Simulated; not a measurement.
# Pr2Ni2, BLYP: a self-consistent calculation at fixed positions

Program: an electronic-structure code (development build), plane waves with its own PAW datasets. The cell is a known structure type with other elements put in, at an estimated volume. It was generated, and needn't be a real material.

## Input

Lengths are in Å, energies in eV and positions fractional. Keys for the starting density, mixing and convergence are left out.

```yaml
crystal:
  lattice:
    - [3.779896, 0.0, 0.0]
    - [1.889948, -5.185101, 0.0]
    - [0.0, 0.0, -4.223118]
  atoms:
    - { symbol: Pr, position: [0.14, 0.72, 0.75] }
    - { symbol: Pr, position: [0.86, 0.28, 0.25] }
    - { symbol: Ni, position: [0.428, 0.144, 0.75] }
    - { symbol: Ni, position: [0.572, 0.856, 0.25] }
kpoints:
  mp_grid: { grid: [5, 4, 4], shift: [0.0, 0.0, 0.0] }
magnetization:
  spin_polarized: false
scf:
  occupations: { method: fermi_dirac }
  lower_state_search: "off"
hamiltonian:
  pseudopotentials: { kind: paw }
  xc: blyp
basis:
  ecutwfc: 420
```

## Result

- Free energy: -25605.6147 eV per cell, -6401.4037 eV per atom (its zero depends on the PAW datasets)
- Energy extrapolated to zero smearing: -25605.2333 eV per cell
- Valence electrons: 62
- k-points at the start of the run: 33
- Spin: not polarised

Electrons near each atom are the smooth valence density's integral over a sphere (radii in Å: Pr 1.40, Ni 1.38). The spheres may overlap, only waves up to 11 Å⁻¹ are summed, and the values aren't ionic charges.

| Atom | Electrons |
|---|---|
| Pr 1 | 10.49 |
| Pr 2 | 10.49 |
| Ni 3 | 17.71 |
| Ni 4 | 17.71 |

Long-wave Fourier components of the smooth valence density, as its integral over the cell times exp(-iG·r), in electrons:

| h k l | d, Å | Re | Im |
|---|---|---|---|
| 0 1 0 | 5.185 | 16.6 | 0.00 |
| 1 0 0 | 3.551 | -17.6 | 0.00 |
| 1 1 0 | 3.551 | -17.6 | 0.00 |
| 0 1 1 | 3.275 | 10.0 | 0.00 |
| 0 1 -1 | 3.275 | -10.0 | 0.00 |
| 1 0 1 | 2.718 | 18.8 | 0.00 |
| 1 0 -1 | 2.718 | -18.8 | 0.00 |
| 1 1 1 | 2.718 | -18.8 | 0.00 |
| 1 1 -1 | 2.718 | 18.8 | 0.00 |
| 0 2 0 | 2.593 | -14.4 | 0.00 |
| 1 2 0 | 2.551 | -12.8 | 0.00 |
| 1 -1 0 | 2.551 | -12.8 | 0.00 |
| 0 2 1 | 2.209 | 24.3 | 0.00 |
| 0 2 -1 | 2.209 | -24.3 | 0.00 |

This state isn't known to be the ground state.
